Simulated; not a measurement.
# N16Be8Si8, a composed functional: a self-consistent calculation at fixed positions

Program: an electronic-structure code (development build), plane waves with its own PAW datasets. The cell is strained, with displaced atoms. It was generated, and needn't be a real material.

## Input

Lengths are in Å, energies in eV and positions fractional. Keys for the starting density, mixing and convergence are left out.

```yaml
crystal:
  lattice:
    - [5.174416, -0.001946, -0.048761]
    - [-0.048039, 5.842745, 4.731385]
    - [-0.043545, -5.902509, 4.804868]
  atoms:
    - { symbol: "N", position: [0.055533, 0.242508, 0.122775] }
    - { symbol: "N", position: [0.082412, 0.758287, 0.626067] }
    - { symbol: "N", position: [0.912584, 0.871606, 0.997971] }
    - { symbol: "N", position: [0.934808, 0.370479, 0.507286] }
    - { symbol: "N", position: [0.405839, 0.743551, 0.127336] }
    - { symbol: "N", position: [0.425446, 0.258336, 0.619794] }
    - { symbol: "N", position: [0.604744, 0.367853, 0.010916] }
    - { symbol: "N", position: [0.581209, 0.863472, 0.498921] }
    - { symbol: Be, position: [0.068187, 0.810377, 0.195438] }
    - { symbol: Be, position: [0.072013, 0.325337, 0.684075] }
    - { symbol: Be, position: [0.947291, 0.450237, 0.060097] }
    - { symbol: Be, position: [0.907067, 0.948751, 0.564263] }
    - { symbol: Be, position: [0.42776, 0.317155, 0.183268] }
    - { symbol: Be, position: [0.424985, 0.804631, 0.688552] }
    - { symbol: Be, position: [0.578398, 0.920977, 0.069632] }
    - { symbol: Be, position: [0.55842, 0.437551, 0.566155] }
    - { symbol: "N", position: [0.077799, 0.98416, 0.370173] }
    - { symbol: "N", position: [0.085471, 0.505525, 0.872934] }
    - { symbol: "N", position: [0.92401, 0.642931, 0.255332] }
    - { symbol: "N", position: [0.926486, 0.124971, 0.745195] }
    - { symbol: "N", position: [0.420424, 0.50714, 0.357703] }
    - { symbol: "N", position: [0.408969, 0.996076, 0.873774] }
    - { symbol: "N", position: [0.604991, 0.12813, 0.262624] }
    - { symbol: "N", position: [0.586912, 0.61128, 0.747916] }
    - { symbol: Si, position: [0.080976, 0.553429, 0.429931] }
    - { symbol: Si, position: [0.054394, 0.065456, 0.949629] }
    - { symbol: Si, position: [0.917558, 0.177665, 0.309229] }
    - { symbol: Si, position: [0.90862, 0.704429, 0.816225] }
    - { symbol: Si, position: [0.428691, 0.075444, 0.45367] }
    - { symbol: Si, position: [0.39116, 0.558189, 0.930498] }
    - { symbol: Si, position: [0.592548, 0.688971, 0.327186] }
    - { symbol: Si, position: [0.589338, 0.183737, 0.818591] }
kpoints:
  mp_grid: { grid: [4, 3, 3], shift: [0.5, 0.0, 0.5] }
magnetization:
  spin_polarized: false
scf:
  occupations: { method: fermi_dirac }
  lower_state_search: "off"
hamiltonian:
  pseudopotentials: { kind: paw }
  xc: { exchange: { b88: 0.64, rpw86: 0.36 }, correlation: lda }
basis:
  ecutwfc: 420
```

## Result

- Free energy: -12342.0626 eV per cell, -385.6895 eV per atom (its zero depends on the PAW datasets)
- Energy extrapolated to zero smearing: -12342.0626 eV per cell
- Valence electrons: 128
- k-points at the start of the run: 18
- Spin: not polarised

Electrons near each atom are the smooth valence density's integral over a sphere (radii in Å: N 1.02, Be 1.31, Si 1.40). The spheres may overlap, only waves up to 11 Å⁻¹ are summed, and the values aren't ionic charges.

| Atom | Electrons |
|---|---|
| N 1 | 5.33 |
| N 2 | 5.14 |
| N 3 | 5.37 |
| N 4 | 5.24 |
| N 5 | 5.18 |
| N 6 | 5.31 |
| N 7 | 5.14 |
| N 8 | 5.31 |
| Be 9 | 3.61 |
| Be 10 | 3.28 |
| Be 11 | 2.92 |
| Be 12 | 3.15 |
| Be 13 | 2.88 |
| Be 14 | 2.96 |
| Be 15 | 2.78 |
| Be 16 | 3.17 |
| N 17 | 5.17 |
| N 18 | 5.34 |
| N 19 | 5.29 |
| N 20 | 5.21 |
| N 21 | 5.29 |
| N 22 | 5.12 |
| N 23 | 5.27 |
| N 24 | 5.24 |
| Si 25 | 4.82 |
| Si 26 | 5.26 |
| Si 27 | 5.41 |
| Si 28 | 5.16 |
| Si 29 | 4.88 |
| Si 30 | 5.02 |
| Si 31 | 5.54 |
| Si 32 | 4.75 |

Long-wave Fourier components of the smooth valence density, as the integral over the cell of the density times exp(-iG·r), in electrons:

| h k l | d, Å | Re | Im |
|---|---|---|---|
| 0 0 1 | 7.448 | -0.53 | -0.48 |
| 0 1 0 | 7.357 | 0.07 | 1.06 |
| 0 1 -1 | 5.872 | -0.78 | 0.15 |
| 1 0 0 | 5.174 | 1.96 | 1.45 |
| 0 1 1 | 4.767 | 0.58 | -0.35 |
| 1 0 -1 | 4.278 | 0.33 | 0.45 |
| 1 -1 0 | 4.263 | -0.09 | 1.23 |
| 1 0 1 | 4.221 | 1.94 | 0.07 |
| 1 1 0 | 4.202 | 3.29 | 1.35 |
| 1 -1 1 | 3.884 | 3.10 | 0.11 |
| 1 1 -1 | 3.880 | 3.68 | 1.46 |
| 0 0 2 | 3.724 | -0.73 | 3.78 |
| 0 2 0 | 3.679 | -1.81 | -3.37 |
| 0 1 -2 | 3.638 | 2.42 | -1.59 |

This state isn't known to be the ground state.
